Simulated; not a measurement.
# RuNaO2, PBEsol with spin-orbit coupling: a self-consistent calculation at fixed positions

Program: an electronic-structure code (development build), plane waves with its own PAW datasets. The cell is strained, with displaced atoms. It was generated, and needn't be a real material.

## Input

Lengths are in Å, energies in eV and positions fractional. Keys for the starting density, mixing and convergence are left out.

```yaml
crystal:
  lattice:
    - [1.566721, 2.591737, -0.001302]
    - [-1.471123, 2.536543, 0.014247]
    - [-0.060187, -1.695811, 5.481484]
  atoms:
    - { symbol: Ru, position: [0.495579, 0.45319, 0.487302], spin: 2, spin_axis: [-0.01049, -0.29553, 0.95527] }
    - { symbol: Na, position: [0.070605, 0.954285, 0.017437] }
    - { symbol: O, position: [0.193684, 0.225672, 0.71902] }
    - { symbol: O, position: [0.805421, 0.722916, 0.314586] }
kpoints:
  mp_grid: { grid: [7, 7, 4], shift: [0.0, 0.5, 0.5] }
magnetization:
  noncollinear: true
  spin_orbit: true
scf:
  occupations: { method: fermi_dirac }
hamiltonian:
  pseudopotentials: { kind: paw_fr }
  xc: pbesol
basis:
  ecutwfc: 420
```

## Result

- Free energy: -8414.6123 eV per cell, -2103.6531 eV per atom (its zero depends on the PAW datasets)
- Energy extrapolated to zero smearing: -8414.5667 eV per cell
- Valence electrons: 37
- k-points at the start of the run: 196
- Spin: spinor wavefunctions
- Total spin moment of the cell: about (0.3, 0.6, 0.3) μB

Electrons near each atom are the smooth valence density's integral over a sphere (radii in Å: Ru 1.40, Na 1.40, O 0.95). The spheres may overlap, only waves up to 11 Å⁻¹ are summed, and the values aren't ionic charges. The spin moments are the program's own, under a smooth weight round each atom that overlaps its neighbours', so an atom can show some of a neighbour's spin and they needn't add up to the total.

| Atom | Electrons | Spin moment (x, y, z), μB |
|---|---|---|
| Ru 1 | 15.68 | 0.19, 0.44, 0.24 |
| Na 2 | 8.54 | 0.00, 0.01, 0.00 |
| O 3 | 5.64 | 0.04, 0.10, 0.05 |
| O 4 | 5.79 | 0.05, 0.12, 0.07 |

Long-wave Fourier components of the smooth valence density, as the integral over the cell of the density times exp(-iG·r), in electrons:

| h k l | d, Å | Re | Im |
|---|---|---|---|
| 0 0 1 | 5.486 | -8.74 | -1.55 |
| 0 0 2 | 2.743 | 8.06 | 1.49 |
| 1 0 0 | 2.619 | 0.03 | -2.95 |
| 0 1 0 | 2.545 | -1.93 | -0.62 |
| 1 0 -1 | 2.532 | 6.17 | -3.32 |
| 1 1 -1 | 2.530 | -2.02 | -2.31 |
| 1 1 0 | 2.451 | 6.31 | 0.35 |
| 0 1 -1 | 2.446 | 6.21 | 2.08 |
| 1 0 1 | 2.225 | 17.1 | -2.82 |
| 0 1 1 | 2.192 | 18.2 | 3.83 |
| 1 1 -2 | 2.170 | 18.1 | 3.75 |
| 1 0 -2 | 2.073 | 0.61 | -0.08 |
| 1 1 1 | 2.027 | 3.30 | -3.53 |
| 0 1 -2 | 2.015 | 2.01 | 3.04 |

This state isn't known to be the ground state.
